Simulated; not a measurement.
# SiH3F, r2SCAN: a self-consistent calculation at fixed positions

Program: an electronic-structure code (development build), plane waves with its own PAW datasets. The system is an isolated atom, molecule or cluster in a periodic box.

## Input

Lengths are in Å, energies in eV and positions fractional. Keys for the starting density, mixing and convergence are left out.

```yaml
crystal:
  lattice:
    - [14.065993, 0.0, 0.0]
    - [0.0, 13.93581, 0.0]
    - [0.0, 0.0, 14.309393]
  atoms:
    - { symbol: Si, position: [0.513710603, 0.476378065, 0.474325856] }
    - { symbol: H, position: [0.508653557, 0.57473644, 0.452801655] }
    - { symbol: H, position: [0.578672299, 0.42526356, 0.414160996] }
    - { symbol: H, position: [0.421327701, 0.441073508, 0.455828848] }
    - { symbol: F, position: [0.536364458, 0.456691877, 0.585839004] }
kpoints:
  mp_grid: { grid: [1, 1, 1], shift: [0.0, 0.0, 0.0] }
magnetization:
  spin_polarized: false
scf:
  occupations: { method: fermi_dirac }
  lower_state_search: "off"
hamiltonian:
  pseudopotentials: { kind: paw }
  xc: r2scan
basis:
  ecutwfc: 500
```

## Result

- Free energy: -1497.4509 eV per cell, -299.4902 eV per atom (its zero depends on the PAW datasets)
- Energy extrapolated to zero smearing: -1497.4509 eV per cell
- Valence electrons: 14
- k-points at the start of the run: 1
- Spin: not polarised

Electrons near each atom are the smooth valence density's integral over a sphere (radii in Å: Si 1.40, H 0.66, F 0.96). The spheres may overlap, only waves up to 11 Å⁻¹ are summed, and the values aren't ionic charges.

| Atom | Electrons |
|---|---|
| Si 1 | 4.89 |
| H 2 | 0.78 |
| H 3 | 0.76 |
| H 4 | 0.78 |
| F 5 | 6.79 |

Long-wave Fourier components of the smooth valence density, as its integral over the cell times exp(-iG·r), in electrons:

| h k l | d, Å | Re | Im |
|---|---|---|---|
| 0 0 1 | 14.309 | -12.4 | 1.99 |
| 1 0 0 | 14.066 | -13.2 | 1.95 |
| 0 1 0 | 13.936 | -13.0 | -2.80 |
| 1 0 1 | 10.031 | 11.0 | -3.62 |
| 1 0 -1 | 10.031 | 12.3 | 0.37 |
| 0 1 1 | 9.984 | 12.2 | 0.43 |
| 0 1 -1 | 9.984 | 10.8 | 4.38 |
| 1 1 0 | 9.900 | 12.8 | 0.76 |
| 1 -1 0 | 9.900 | 11.8 | -4.41 |
| 1 1 1 | 8.141 | -11.3 | 1.43 |
| 1 1 -1 | 8.141 | -11.2 | -2.82 |
| 1 -1 1 | 8.141 | -9.13 | 5.55 |
| 1 -1 -1 | 8.141 | -11.8 | 1.93 |
| 0 0 2 | 7.155 | 8.07 | -3.15 |

This state isn't known to be the ground state.
